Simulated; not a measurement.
# CdSnNa2O4, a composed functional: a self-consistent calculation at fixed positions

Program: an electronic-structure code (development build), plane waves with its own PAW datasets. The cell is a known structure type with other elements put in, at an estimated volume. It was generated, and needn't be a real material.

## Input

Lengths are in Å, energies in eV and positions fractional. Keys for the starting density, mixing and convergence are left out.

```yaml
crystal:
  lattice:
    - [4.130203, 4.192054, 0.0]
    - [4.130203, -4.192054, 0.0]
    - [4.136522, 0.0, -4.161147]
  atoms:
    - { symbol: Cd, position: [0.0054, 0.9946, 0.5] }
    - { symbol: Sn, position: [0.25505, 0.74495, 0.0] }
    - { symbol: Na, position: [0.7966, 0.2034, 0.0] }
    - { symbol: Na, position: [0.5373, 0.4627, 0.5] }
    - { symbol: O, position: [0.6156, 0.8502, 0.9741] }
    - { symbol: O, position: [0.1498, 0.3844, 0.0259] }
    - { symbol: O, position: [0.3335, 0.0803, 0.5618] }
    - { symbol: O, position: [0.9197, 0.6665, 0.4382] }
kpoints:
  mp_grid: { grid: [2, 2, 3], shift: [0, 0, 0] }
magnetization:
  spin_polarized: false
scf:
  occupations: { method: fermi_dirac, width: 0.0451 }
hamiltonian:
  pseudopotentials: { kind: paw }
  xc:
    exchange: pbe
    correlation: pbe
    exx: { coeff: 0.449, omega: 0.143 }
basis:
  ecutwfc: 420
```

## Result

The hybrid ran on the mesh above. Its free energy and density were then corrected to a 4×4×4 mesh, by adding the change that a PBE run showed between the two meshes.

- Free energy: -19534.5187 eV per cell, -2441.8148 eV per atom (its zero depends on the PAW datasets)
- Valence electrons: 76
- k-points at the start of the run: 6
- Spin: not polarised

Electrons near each atom are the smooth valence density's integral over a sphere (radii in Å: Cd 1.40, Sn 1.40, Na 1.40, O 0.95). The spheres may overlap, only waves up to 11 Å⁻¹ are summed, and the values aren't ionic charges.

| Atom | Electrons |
|---|---|
| Cd 1 | 18.68 |
| Sn 2 | 12.19 |
| Na 3 | 8.19 |
| Na 4 | 8.31 |
| O 5 | 5.62 |
| O 6 | 5.62 |
| O 7 | 5.62 |
| O 8 | 5.62 |

Long-wave Fourier components of the smooth valence density, as its integral over the cell times exp(-iG·r), in electrons:

| h k l | d, Å | Re | Im |
|---|---|---|---|
| 0 1 1 | 4.807 | -8.58 | 7.45 |
| 1 0 1 | 4.807 | -8.58 | -7.45 |
| 0 1 0 | 4.802 | 12.2 | 5.01 |
| 1 0 0 | 4.802 | 12.2 | -5.01 |
| 1 -1 0 | 4.192 | 7.18 | 0.25 |
| 0 0 1 | 4.161 | -5.33 | 0.00 |
| 1 1 1 | 4.130 | -5.38 | 0.00 |
| 1 -1 1 | 2.953 | -31.7 | 25.5 |
| 1 -1 -1 | 2.953 | -31.7 | 25.5 |
| 0 2 1 | 2.942 | -33.6 | 9.34 |
| 2 0 1 | 2.942 | -33.6 | -9.34 |
| 1 1 2 | 2.934 | 17.9 | 0.00 |
| 1 1 0 | 2.929 | 17.8 | 0.00 |
| 1 -2 -1 | 2.523 | -10.6 | -2.25 |

This state isn't known to be the ground state.
